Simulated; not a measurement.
# CoN2C2S2, a composed functional: a self-consistent calculation at fixed positions

Program: an electronic-structure code (development build), plane waves with its own PAW datasets. The cell is a known structure type with other elements put in, at an estimated volume. It was generated, and needn't be a real material.

## Input

Lengths are in Å, energies in eV and positions fractional. Keys for the starting density, mixing and convergence are left out.

```yaml
crystal:
  lattice:
    - [0.0, 3.79549621, 0.0]
    - [5.29721264, -1.8977486, 0.0]
    - [1.60881342, 0.0, -5.86155092]
  atoms:
    - { symbol: Co, position: [0.0, 0.0, 0.0] }
    - { symbol: "N", position: [0.8555, 0.711, 0.8277] }
    - { symbol: "N", position: [0.1445, 0.289, 0.1723] }
    - { symbol: C, position: [0.7535, 0.507, 0.7722] }
    - { symbol: C, position: [0.2465, 0.493, 0.2278] }
    - { symbol: S, position: [0.6257, 0.2514, 0.7279] }
    - { symbol: S, position: [0.3743, 0.7486, 0.2721] }
kpoints:
  mp_grid: { grid: [5, 4, 3], shift: [0.5, 0.5, 0.5] }
magnetization:
  spin_polarized: false
scf:
  occupations: { method: cold, width: 0.0201 }
  lower_state_search: "off"
hamiltonian:
  pseudopotentials: { kind: paw }
  xc: { exchange: r2scan, correlation: pbe }
basis:
  ecutwfc: 500
```

## Result

- Free energy: -8211.4600 eV per cell, -1173.0657 eV per atom (its zero depends on the PAW datasets)
- Energy extrapolated to zero smearing: -8211.4600 eV per cell
- Valence electrons: 47
- k-points at the start of the run: 30
- Spin: not polarised

Electrons near each atom are the smooth valence density's integral over a sphere (radii in Å: Co 1.39, N 1.02, C 1.06, S 1.32). The spheres may overlap, only waves up to 11 Å⁻¹ are summed, and the values aren't ionic charges.

| Atom | Electrons |
|---|---|
| Co 1 | 16.23 |
| N 2 | 5.25 |
| N 3 | 5.25 |
| C 4 | 5.05 |
| C 5 | 5.05 |
| S 6 | 6.07 |
| S 7 | 6.07 |

Long-wave Fourier components of the smooth valence density, as its integral over the cell times exp(-iG·r), in electrons:

| h k l | d, Å | Re | Im |
|---|---|---|---|
| 0 0 1 | 5.862 | 19.3 | 0.00 |
| 0 1 0 | 5.108 | 6.39 | 0.00 |
| 0 1 1 | 4.483 | 13.3 | 0.00 |
| 1 0 0 | 3.558 | 13.7 | 0.00 |
| 1 -1 0 | 3.558 | 13.7 | 0.00 |
| 0 1 -1 | 3.428 | 12.0 | 0.00 |
| 1 -1 -1 | 3.174 | 1.85 | 0.00 |
| 1 0 1 | 3.174 | 1.85 | 0.00 |
| 0 0 2 | 2.931 | -0.23 | 0.00 |
| 1 0 -1 | 2.924 | 27.0 | 0.00 |
| 1 -1 1 | 2.924 | 27.0 | 0.00 |
| 0 1 2 | 2.894 | 10.8 | 0.00 |
| 0 2 1 | 2.608 | 12.9 | 0.00 |
| 0 2 0 | 2.554 | 6.04 | 0.00 |

This state isn't known to be the ground state.
